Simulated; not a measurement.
# P4W2, r2SCAN: a self-consistent calculation at fixed positions

Program: an electronic-structure code (development build), plane waves with its own PAW datasets. The cell is strained, with displaced atoms. It was generated, and needn't be a real material.

## Input

Lengths are in Å, energies in eV and positions fractional. Keys for the starting density, mixing and convergence are left out.

```yaml
crystal:
  lattice:
    - [-0.011347, 3.139446, -0.001711]
    - [4.216024, -1.584945, -0.002968]
    - [-0.582989, 1.575344, -6.500971]
  atoms:
    - { symbol: P, position: [0.144753, 0.244914, 0.972351] }
    - { symbol: P, position: [0.840377, 0.74413, 0.02938] }
    - { symbol: P, position: [0.59508, 0.795599, 0.599248] }
    - { symbol: P, position: [0.408134, 0.202508, 0.384922] }
    - { symbol: W, position: [0.877179, 0.399525, 0.717857] }
    - { symbol: W, position: [0.178258, 0.609843, 0.278624] }
kpoints:
  mp_grid: { grid: [6, 4, 3], shift: [0.0, 0.5, 0.0] }
magnetization:
  spin_polarized: false
scf:
  occupations: { method: cold, width: 0.0786 }
  lower_state_search: "off"
hamiltonian:
  pseudopotentials: { kind: paw }
  xc: r2scan
basis:
  ecutwfc: 500
```

## Result

- Free energy: -23832.9744 eV per cell, -3972.1624 eV per atom (its zero depends on the PAW datasets)
- Energy extrapolated to zero smearing: -23832.9757 eV per cell
- Valence electrons: 48
- k-points at the start of the run: 36
- Spin: not polarised

Electrons near each atom are the smooth valence density's integral over a sphere (radii in Å: P 1.39, W 1.40). The spheres may overlap, only waves up to 11 Å⁻¹ are summed, and the values aren't ionic charges.

| Atom | Electrons |
|---|---|
| P 1 | 5.21 |
| P 2 | 5.31 |
| P 3 | 4.90 |
| P 4 | 4.87 |
| W 5 | 12.87 |
| W 6 | 12.97 |

Long-wave Fourier components of the smooth valence density, as its integral over the cell times exp(-iG·r), in electrons:

| h k l | d, Å | Re | Im |
|---|---|---|---|
| 0 0 1 | 6.501 | -2.92 | -0.40 |
| 0 1 0 | 4.194 | -13.9 | 0.49 |
| 0 1 -1 | 3.674 | -7.19 | 0.20 |
| 0 1 1 | 3.392 | 9.66 | -0.40 |
| 0 0 2 | 3.250 | -10.2 | -0.29 |
| 1 -1 1 | 2.894 | 6.10 | -0.95 |
| 1 0 0 | 2.880 | 7.38 | -1.34 |
| 1 -1 0 | 2.855 | -9.79 | 1.99 |
| 1 0 1 | 2.843 | -9.25 | 2.21 |
| 0 1 -2 | 2.686 | 8.98 | -0.46 |
| 1 -1 2 | 2.474 | 12.2 | -0.96 |
| 0 1 2 | 2.467 | 8.57 | 0.17 |
| 1 0 -1 | 2.463 | 10.6 | -1.53 |
| 1 -1 -1 | 2.402 | 1.25 | 0.16 |

This state isn't known to be the ground state.
